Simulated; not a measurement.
# C3S6, PBEsol: a self-consistent calculation at fixed positions

Program: an electronic-structure code (development build), plane waves with its own PAW datasets. The cell is a crystal's, with a point defect. It was generated, and needn't be a real material.

## Input

Lengths are in Å, energies in eV and positions fractional. Keys for the starting density, mixing and convergence are left out.

```yaml
crystal:
  lattice:
    - [5.879651, -0.077386, 0.069458]
    - [-3.006844, 4.780329, -0.233793]
    - [-2.887399, 1.371816, 5.6725]
  atoms:
    - { symbol: C, position: [0.00548, 0.009337, 0.998674] }
    - { symbol: C, position: [0.517772, 0.50623, 0.512538] }
    - { symbol: C, position: [0.740202, 0.240693, 0.244998] }
    - { symbol: S, position: [0.533088, 0.762139, 0.748526] }
    - { symbol: S, position: [0.241149, 0.004774, 0.750556] }
    - { symbol: S, position: [0.966174, 0.486767, 0.754081] }
    - { symbol: S, position: [0.463564, 0.235927, 0.250685] }
    - { symbol: S, position: [0.725276, 0.96355, 0.233482] }
    - { symbol: S, position: [0.035902, 0.524298, 0.251049] }
kpoints:
  mp_grid: { grid: [4, 4, 3], shift: [0.0, 0.0, 0.5] }
magnetization:
  spin_polarized: false
scf:
  occupations: { method: fermi_dirac, width: 0.0111 }
  lower_state_search: "off"
hamiltonian:
  pseudopotentials: { kind: paw }
  xc: pbesol
basis:
  ecutwfc: 420
```

## Result

- Free energy: -6034.3184 eV per cell, -670.4798 eV per atom (its zero depends on the PAW datasets)
- Energy extrapolated to zero smearing: -6034.3172 eV per cell
- Valence electrons: 48
- k-points at the start of the run: 26
- Spin: not polarised

Electrons near each atom are the smooth valence density's integral over a sphere (radii in Å: C 1.06, S 1.32). The spheres may overlap, only waves up to 11 Å⁻¹ are summed, and the values aren't ionic charges.

| Atom | Electrons |
|---|---|
| C 1 | 2.99 |
| C 2 | 2.99 |
| C 3 | 4.84 |
| S 4 | 4.88 |
| S 5 | 4.89 |
| S 6 | 4.90 |
| S 7 | 5.58 |
| S 8 | 5.72 |
| S 9 | 5.60 |

Long-wave Fourier components of the smooth valence density, as its integral over the cell times exp(-iG·r), in electrons:

| h k l | d, Å | Re | Im |
|---|---|---|---|
| 0 0 1 | 5.757 | 0.64 | -3.07 |
| 1 -1 -1 | 4.764 | -0.99 | -2.77 |
| 1 0 0 | 4.714 | -0.59 | 3.16 |
| 0 1 0 | 4.661 | 0.79 | -2.04 |
| 1 -1 0 | 4.488 | -3.42 | -0.35 |
| 1 0 -1 | 4.331 | -1.49 | -0.69 |
| 0 1 1 | 4.007 | -2.60 | -0.61 |
| 0 1 -1 | 3.331 | 11.9 | 0.03 |
| 1 0 1 | 3.211 | 10.0 | 0.61 |
| 1 -1 -2 | 3.182 | 10.5 | 0.45 |
| 1 -1 1 | 2.941 | 0.39 | 2.93 |
| 2 -1 -1 | 2.938 | -0.16 | -0.45 |
| 0 0 2 | 2.878 | -11.9 | -0.75 |
| 1 0 -2 | 2.863 | -0.27 | -2.52 |

This state isn't known to be the ground state.
